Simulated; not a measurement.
# H2Sm2N2, r2SCAN: a self-consistent calculation at fixed positions

Program: an electronic-structure code (development build), plane waves with its own PAW datasets. The cell is a known structure type with other elements put in, then strained and with its atoms displaced. It was generated, and needn't be a real material.

## Input

Lengths are in Å, energies in eV and positions fractional. Keys for the starting density, mixing and convergence are left out.

```yaml
crystal:
  lattice:
    - [3.229347, 0.039244, 0.071521]
    - [0.039244, 3.102398, 0.065918]
    - [0.181066, 0.16688, 8.121626]
  atoms:
    - { symbol: H, position: [0.01034, 0.47694, 0.901213] }
    - { symbol: H, position: [0.498609, 0.992818, 0.095519] }
    - { symbol: Sm, position: [0.003325, 0.49376, 0.335633] }
    - { symbol: Sm, position: [0.503572, 0.995083, 0.668044] }
    - { symbol: "N", position: [0.02165, 0.495314, 0.617583] }
    - { symbol: "N", position: [0.491084, 0.99119, 0.392281] }
kpoints:
  mp_grid: { grid: [6, 6, 3], shift: [0.0, 0.0, 0.0] }
magnetization:
  spin_polarized: false
scf:
  occupations: { method: fermi_dirac, width: 0.0173 }
  lower_state_search: standard
hamiltonian:
  pseudopotentials: { kind: paw }
  xc: r2scan
basis:
  ecutwfc: 500
```

## Result

- Free energy: -17309.2385 eV per cell, -2884.8731 eV per atom (its zero depends on the PAW datasets)
- Energy extrapolated to zero smearing: -17309.2345 eV per cell
- Valence electrons: 44
- k-points at the start of the run: 56
- Spin: not polarised

Electrons near each atom are the smooth valence density's integral over a sphere (radii in Å: H 0.66, Sm 1.40, N 1.02). The spheres may overlap, only waves up to 11 Å⁻¹ are summed, and the values aren't ionic charges.

| Atom | Electrons |
|---|---|
| H 1 | 0.50 |
| H 2 | 0.51 |
| Sm 3 | 14.06 |
| Sm 4 | 14.10 |
| N 5 | 4.97 |
| N 6 | 4.98 |

Long-wave Fourier components of the smooth valence density, as its integral over the cell times exp(-iG·r), in electrons:

| h k l | d, Å | Re | Im |
|---|---|---|---|
| 0 0 1 | 8.110 | -20.2 | 0.41 |
| 0 0 2 | 4.055 | -8.82 | 0.17 |
| 1 0 0 | 3.226 | -0.05 | -0.75 |
| 0 1 0 | 3.100 | 0.03 | -0.05 |
| 1 0 1 | 3.044 | -0.13 | -9.30 |
| 1 0 -1 | 2.954 | 0.07 | 9.89 |
| 0 1 1 | 2.936 | -0.20 | 9.29 |
| 0 1 -1 | 2.857 | 0.29 | -9.17 |
| 0 0 3 | 2.704 | 18.7 | -0.88 |
| 1 0 2 | 2.580 | -0.04 | 7.84 |
| 0 1 2 | 2.513 | 0.39 | -7.58 |
| 1 0 -2 | 2.473 | -0.15 | -7.58 |
| 0 1 -2 | 2.415 | -0.18 | 7.23 |
| 1 1 0 | 2.262 | -18.4 | -0.24 |

This state isn't known to be the ground state.
